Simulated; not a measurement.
# Mg2Te2, PBE: a self-consistent calculation at fixed positions

Program: an electronic-structure code (development build), plane waves with its own PAW datasets. The cell is strained, with displaced atoms. It was generated, and needn't be a real material.

## Input

Lengths are in Å, energies in eV and positions fractional. Keys for the starting density, mixing and convergence are left out.

```yaml
crystal:
  lattice:
    - [2.241467, 3.920652, -0.029467]
    - [-2.254655, 3.928266, -0.036006]
    - [0.010605, -0.061301, 7.170738]
  atoms:
    - { symbol: Mg, position: [0.334869, 0.317272, 0.995629] }
    - { symbol: Mg, position: [0.655934, 0.668244, 0.486441] }
    - { symbol: Te, position: [0.273721, 0.385287, 0.349794] }
    - { symbol: Te, position: [0.670359, 0.676295, 0.904576] }
kpoints:
  mp_grid: { grid: [5, 5, 3], shift: [0.5, 0.5, 0.5] }
magnetization:
  spin_polarized: false
scf:
  occupations: { method: gaussian, width: 0.0455 }
  lower_state_search: "off"
hamiltonian:
  pseudopotentials: { kind: paw }
  xc: pbe
basis:
  ecutwfc: 420
```

## Result

- Free energy: -17810.4339 eV per cell, -4452.6085 eV per atom (its zero depends on the PAW datasets)
- Energy extrapolated to zero smearing: -17810.4339 eV per cell
- Valence electrons: 52
- k-points at the start of the run: 38
- Spin: not polarised

Electrons near each atom are the smooth valence density's integral over a sphere (radii in Å: Mg 1.40, Te 1.40). The spheres may overlap, only waves up to 11 Å⁻¹ are summed, and the values aren't ionic charges.

| Atom | Electrons |
|---|---|
| Mg 1 | 9.14 |
| Mg 2 | 8.88 |
| Te 3 | 14.32 |
| Te 4 | 14.30 |

Long-wave Fourier components of the smooth valence density, as its integral over the cell times exp(-iG·r), in electrons:

| h k l | d, Å | Re | Im |
|---|---|---|---|
| 0 0 1 | 7.170 | 3.50 | -4.07 |
| 1 1 0 | 3.924 | -20.9 | -0.33 |
| 0 1 0 | 3.907 | -20.8 | 2.38 |
| 1 0 0 | 3.896 | -15.5 | -1.56 |
| 0 0 2 | 3.585 | 15.6 | 22.2 |
| 1 1 -1 | 3.467 | -14.0 | -1.07 |
| 0 1 -1 | 3.446 | 11.6 | -5.39 |
| 1 0 -1 | 3.432 | 10.1 | 2.49 |
| 1 1 1 | 3.418 | 8.71 | 1.79 |
| 0 1 1 | 3.415 | -8.84 | 2.56 |
| 1 0 1 | 3.415 | -15.8 | -0.20 |
| 1 1 -2 | 2.669 | -7.67 | 4.39 |
| 0 1 -2 | 2.656 | -3.00 | 14.2 |
| 1 0 -2 | 2.646 | -8.49 | 10.6 |

This state isn't known to be the ground state.
